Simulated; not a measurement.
# Tm2Fe2Cl12, PBE: a self-consistent calculation at fixed positions

Program: an electronic-structure code (development build), plane waves with its own PAW datasets. The cell is a known structure type with other elements put in, then strained and with its atoms displaced. It was generated, and needn't be a real material.

## Input

Lengths are in Å, energies in eV and positions fractional. Keys for the starting density, mixing and convergence are left out.

```yaml
crystal:
  lattice:
    - [3.14868, 5.456706, 0.000622]
    - [-3.156293, 5.461102, 0.001039]
    - [-0.000782, 0.001798, 11.834243]
  atoms:
    - { symbol: Tm, position: [0.655429, 0.656346, 0.750886] }
    - { symbol: Tm, position: [0.330627, 0.318258, 0.231476] }
    - { symbol: Fe, position: [0.994942, 0.996721, 0.755335] }
    - { symbol: Fe, position: [0.021766, 0.009131, 0.239413] }
    - { symbol: Cl, position: [0.309327, 0.979105, 0.630714] }
    - { symbol: Cl, position: [0.695584, 0.30896, 0.644332] }
    - { symbol: Cl, position: [0.997133, 0.685459, 0.644139] }
    - { symbol: Cl, position: [0.699011, 0.982466, 0.889746] }
    - { symbol: Cl, position: [0.971731, 0.318226, 0.873894] }
    - { symbol: Cl, position: [0.361675, 0.70473, 0.874233] }
    - { symbol: Cl, position: [0.681321, 0.048266, 0.372884] }
    - { symbol: Cl, position: [0.30982, 0.684429, 0.373174] }
    - { symbol: Cl, position: [0.030896, 0.308489, 0.344158] }
    - { symbol: Cl, position: [0.345058, 0.013073, 0.125814] }
    - { symbol: Cl, position: [0.990612, 0.668961, 0.122687] }
    - { symbol: Cl, position: [0.661168, 0.321478, 0.124383] }
kpoints:
  mp_grid: { grid: [4, 4, 2], shift: [0.0, 0.0, 0.5] }
magnetization:
  spin_polarized: false
scf:
  occupations: { method: fermi_dirac }
  lower_state_search: "off"
hamiltonian:
  pseudopotentials: { kind: paw }
  xc: pbe
basis:
  ecutwfc: 420
```

## Result

- Free energy: -47754.0164 eV per cell, -2984.6260 eV per atom (its zero depends on the PAW datasets)
- Energy extrapolated to zero smearing: -47753.3554 eV per cell
- Valence electrons: 162
- k-points at the start of the run: 16
- Spin: not polarised

Electrons near each atom are the smooth valence density's integral over a sphere (radii in Å: Tm 1.40, Fe 1.40, Cl 1.28). The spheres may overlap, only waves up to 11 Å⁻¹ are summed, and the values aren't ionic charges.

| Atom | Electrons |
|---|---|
| Tm 1 | 21.15 |
| Tm 2 | 21.23 |
| Fe 3 | 15.37 |
| Fe 4 | 15.20 |
| Cl 5 | 6.20 |
| Cl 6 | 6.25 |
| Cl 7 | 6.20 |
| Cl 8 | 6.14 |
| Cl 9 | 6.21 |
| Cl 10 | 6.30 |
| Cl 11 | 6.15 |
| Cl 12 | 6.11 |
| Cl 13 | 6.29 |
| Cl 14 | 6.30 |
| Cl 15 | 6.18 |
| Cl 16 | 6.21 |

Long-wave Fourier components of the smooth valence density, as its integral over the cell times exp(-iG·r), in electrons:

| h k l | d, Å | Re | Im |
|---|---|---|---|
| 0 0 1 | 11.834 | 7.18 | 0.13 |
| 0 0 2 | 5.917 | -73.1 | -5.47 |
| 0 1 0 | 5.463 | 13.4 | -2.88 |
| 1 1 0 | 5.459 | 12.9 | -5.41 |
| 1 0 0 | 5.457 | 9.65 | -0.91 |
| 0 1 1 | 4.961 | -38.0 | -3.84 |
| 0 1 -1 | 4.960 | 37.7 | 0.36 |
| 1 1 1 | 4.957 | 30.3 | 6.87 |
| 1 1 -1 | 4.956 | -35.7 | -6.55 |
| 1 0 1 | 4.955 | -38.1 | 0.33 |
| 1 0 -1 | 4.955 | 36.2 | 1.69 |
| 0 1 2 | 4.014 | -9.96 | 4.90 |
| 0 1 -2 | 4.013 | -2.66 | 1.63 |
| 1 1 2 | 4.013 | -3.52 | 10.0 |

This state isn't known to be the ground state.
